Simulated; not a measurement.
# Sb2CaCd2, r2SCAN: a self-consistent calculation at fixed positions

Program: an electronic-structure code (development build), plane waves with its own PAW datasets. The cell is a known structure type with other elements put in, at an estimated volume. It was generated, and needn't be a real material.

## Input

Lengths are in Å, energies in eV and positions fractional. Keys for the starting density, mixing and convergence are left out.

```yaml
crystal:
  lattice:
    - [4.612461, 0.0, 0.0]
    - [-2.30623, 3.99451, 0.0]
    - [0.0, 0.0, 7.768705]
  atoms:
    - { symbol: Sb, position: [0.3333, 0.6667, 0.2583] }
    - { symbol: Sb, position: [0.6667, 0.3333, 0.7417] }
    - { symbol: Ca, position: [0.0, 0.0, 0.0] }
    - { symbol: Cd, position: [0.3333, 0.6667, 0.6303] }
    - { symbol: Cd, position: [0.6667, 0.3333, 0.3697] }
kpoints:
  mp_grid: { grid: [5, 5, 3], shift: [0.0, 0.0, 0.0] }
magnetization:
  spin_polarized: false
scf:
  occupations: { method: cold, width: 0.1105 }
  lower_state_search: "off"
hamiltonian:
  pseudopotentials: { kind: paw }
  xc: r2scan
basis:
  ecutwfc: 500
```

## Result

- Free energy: -31359.0347 eV per cell, -6271.8069 eV per atom (its zero depends on the PAW datasets)
- Energy extrapolated to zero smearing: -31359.0347 eV per cell
- Valence electrons: 80
- k-points at the start of the run: 24
- Spin: not polarised

Electrons near each atom are the smooth valence density's integral over a sphere (radii in Å: Sb 1.40, Ca 1.40, Cd 1.40). The spheres may overlap, only waves up to 11 Å⁻¹ are summed, and the values aren't ionic charges.

| Atom | Electrons |
|---|---|
| Sb 1 | 13.28 |
| Sb 2 | 13.28 |
| Ca 3 | 8.31 |
| Cd 4 | 18.78 |
| Cd 5 | 18.78 |

Long-wave Fourier components of the smooth valence density, as its integral over the cell times exp(-iG·r), in electrons:

| h k l | d, Å | Re | Im |
|---|---|---|---|
| 0 0 1 | 7.769 | -18.1 | 0.00 |
| 0 1 0 | 3.994 | -19.9 | 0.00 |
| 1 0 0 | 3.994 | -19.9 | 0.00 |
| 1 -1 0 | 3.994 | -19.9 | 0.00 |
| 0 0 2 | 3.884 | -16.8 | 0.00 |
| 0 1 1 | 3.552 | 15.7 | 0.00 |
| 0 1 -1 | 3.552 | 18.1 | 0.00 |
| 1 0 1 | 3.552 | 18.1 | 0.00 |
| 1 0 -1 | 3.552 | 15.7 | 0.00 |
| 1 -1 1 | 3.552 | 15.7 | 0.00 |
| 1 -1 -1 | 3.552 | 18.2 | 0.00 |
| 0 1 2 | 2.785 | 34.9 | 0.00 |
| 0 1 -2 | 2.785 | -6.22 | 0.00 |
| 1 0 2 | 2.785 | -6.22 | 0.00 |

This state isn't known to be the ground state.
